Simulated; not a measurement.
# O3PrCrNb4Co4, a composed functional: a self-consistent calculation at fixed positions

Program: an electronic-structure code (development build), plane waves with its own PAW datasets. The cell is a stack of two films. It was generated, and needn't be a real material.

## Input

Lengths are in Å, energies in eV and positions fractional. Keys for the starting density, mixing and convergence are left out.

```yaml
crystal:
  lattice:
    - [3.612812, 0.100621, 0.146575]
    - [-0.106049, -3.84556, 0.025965]
    - [0.538446, -0.090502, 14.004412]
  atoms:
    - { symbol: O, position: [0.41313, 0.48024, 0.236116] }
    - { symbol: O, position: [0.905811, 0.961221, 0.236321] }
    - { symbol: O, position: [0.354158, 0.943442, 0.078741] }
    - { symbol: Pr, position: [0.923144, 0.459306, 0.090356] }
    - { symbol: Cr, position: [0.426198, 0.9578, 0.249714] }
    - { symbol: Nb, position: [0.658013, 0.881559, 0.558003] }
    - { symbol: Nb, position: [0.063592, 0.891499, 0.895635] }
    - { symbol: Nb, position: [0.13938, 0.399999, 0.450138] }
    - { symbol: Nb, position: [0.616583, 0.384925, 0.753295] }
    - { symbol: Co, position: [0.636243, 0.842479, 0.40107] }
    - { symbol: Co, position: [0.088986, 0.868196, 0.705986] }
    - { symbol: Co, position: [0.081251, 0.371018, 0.620557] }
    - { symbol: Co, position: [0.525248, 0.383753, 0.928419] }
kpoints:
  mp_grid: { grid: [5, 5, 2], shift: [0.0, 0.0, 0.5] }
magnetization:
  spin_polarized: false
scf:
  occupations: { method: gaussian, width: 0.0165 }
  lower_state_search: "off"
hamiltonian:
  pseudopotentials: { kind: paw }
  xc:
    exchange: { pbe: { weight: 1.0, kappa: 1.017, mu: 0.2757 } }
    correlation: pbe
basis:
  ecutwfc: 420
```

## Result

- Free energy: -51082.0122 eV per cell, -3929.3856 eV per atom (its zero depends on the PAW datasets)
- Energy extrapolated to zero smearing: -51082.0097 eV per cell
- Valence electrons: 165
- k-points at the start of the run: 25
- Spin: not polarised

Electrons near each atom are the smooth valence density's integral over a sphere (radii in Å: O 0.95, Pr 1.40, Cr 1.40, Nb 1.40, Co 1.39). The spheres may overlap, only waves up to 11 Å⁻¹ are summed, and the values aren't ionic charges.

| Atom | Electrons |
|---|---|
| O 1 | 5.67 |
| O 2 | 5.76 |
| O 3 | 5.56 |
| Pr 4 | 10.42 |
| Cr 5 | 14.63 |
| Nb 6 | 11.48 |
| Nb 7 | 11.19 |
| Nb 8 | 11.30 |
| Nb 9 | 11.32 |
| Co 10 | 17.04 |
| Co 11 | 17.09 |
| Co 12 | 17.33 |
| Co 13 | 16.83 |

Long-wave Fourier components of the smooth valence density, as its integral over the cell times exp(-iG·r), in electrons:

| h k l | d, Å | Re | Im |
|---|---|---|---|
| 0 0 1 | 13.970 | -12.0 | 11.0 |
| 0 0 2 | 6.985 | -4.70 | -2.76 |
| 0 0 3 | 4.657 | 10.1 | 9.50 |
| 0 1 0 | 3.841 | 4.23 | 6.32 |
| 0 1 1 | 3.719 | 2.51 | -22.9 |
| 0 1 -1 | 3.688 | -17.1 | 3.18 |
| 1 0 0 | 3.600 | -2.92 | -3.68 |
| 1 0 1 | 3.555 | -4.90 | 18.5 |
| 0 0 4 | 3.492 | -3.68 | 28.6 |
| 1 0 -1 | 3.421 | -13.6 | -24.5 |
| 0 1 2 | 3.389 | -21.9 | -3.56 |
| 0 1 -2 | 3.342 | -8.88 | -10.9 |
| 1 0 2 | 3.309 | -13.5 | -18.8 |
| 1 0 -2 | 3.101 | 9.32 | 33.8 |

This state isn't known to be the ground state.
